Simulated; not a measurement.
# Rh2K2S4, PBE: a self-consistent calculation at fixed positions

Program: an electronic-structure code (development build), plane waves with its own PAW datasets. The cell is a known structure type with other elements put in, then strained and with its atoms displaced. It was generated, and needn't be a real material.

## Input

Lengths are in Å, energies in eV and positions fractional. Keys for the starting density, mixing and convergence are left out.

```yaml
crystal:
  lattice:
    - [3.632762, 5.746852, -0.053773]
    - [3.692979, -5.784592, 0.077241]
    - [2.181008, 0.046146, -5.102549]
  atoms:
    - { symbol: Rh, position: [0.99695, 0.006899, 0.761904] }
    - { symbol: Rh, position: [0.024172, 0.025918, 0.209565] }
    - { symbol: K, position: [0.33228, 0.631148, 0.76105] }
    - { symbol: K, position: [0.666491, 0.374903, 0.238974] }
    - { symbol: S, position: [0.316161, 0.094646, 0.890105] }
    - { symbol: S, position: [0.936525, 0.690611, 0.602424] }
    - { symbol: S, position: [0.69083, 0.888024, 0.093536] }
    - { symbol: S, position: [0.067379, 0.314527, 0.398011] }
kpoints:
  mp_grid: { grid: [3, 3, 4], shift: [0.0, 0.0, 0.5] }
magnetization:
  spin_polarized: false
scf:
  occupations: { method: fermi_dirac }
  lower_state_search: "off"
hamiltonian:
  pseudopotentials: { kind: paw }
  xc: pbe
basis:
  ecutwfc: 420
```

## Result

- Free energy: -19493.9708 eV per cell, -2436.7463 eV per atom (its zero depends on the PAW datasets)
- Energy extrapolated to zero smearing: -19493.8883 eV per cell
- Valence electrons: 76
- k-points at the start of the run: 18
- Spin: not polarised

Electrons near each atom are the smooth valence density's integral over a sphere (radii in Å: Rh 1.40, K 1.40, S 1.32). The spheres may overlap, only waves up to 11 Å⁻¹ are summed, and the values aren't ionic charges.

| Atom | Electrons |
|---|---|
| Rh 1 | 16.48 |
| Rh 2 | 16.44 |
| K 3 | 7.81 |
| K 4 | 7.81 |
| S 5 | 5.49 |
| S 6 | 5.19 |
| S 7 | 5.46 |
| S 8 | 5.27 |

Long-wave Fourier components of the smooth valence density, as its integral over the cell times exp(-iG·r), in electrons:

| h k l | d, Å | Re | Im |
|---|---|---|---|
| 0 1 0 | 5.869 | 23.2 | -2.34 |
| 1 0 0 | 5.775 | 27.2 | -1.99 |
| 1 -1 0 | 5.764 | 28.0 | 0.78 |
| 0 0 1 | 5.109 | 5.62 | 0.81 |
| 1 0 1 | 4.720 | 7.01 | 0.28 |
| 0 1 1 | 4.690 | -0.96 | 1.06 |
| 1 -1 1 | 3.867 | 1.67 | 0.08 |
| 1 -1 -1 | 3.781 | 8.90 | 0.37 |
| 1 1 1 | 3.515 | -3.11 | -0.29 |
| 1 1 0 | 3.372 | 23.6 | -4.09 |
| 1 -2 0 | 3.366 | 31.5 | 2.93 |
| 0 1 -1 | 3.348 | 19.6 | -1.22 |
| 2 -1 0 | 3.313 | 29.8 | 0.20 |
| 1 0 -1 | 3.302 | -12.4 | -0.50 |

This state isn't known to be the ground state.
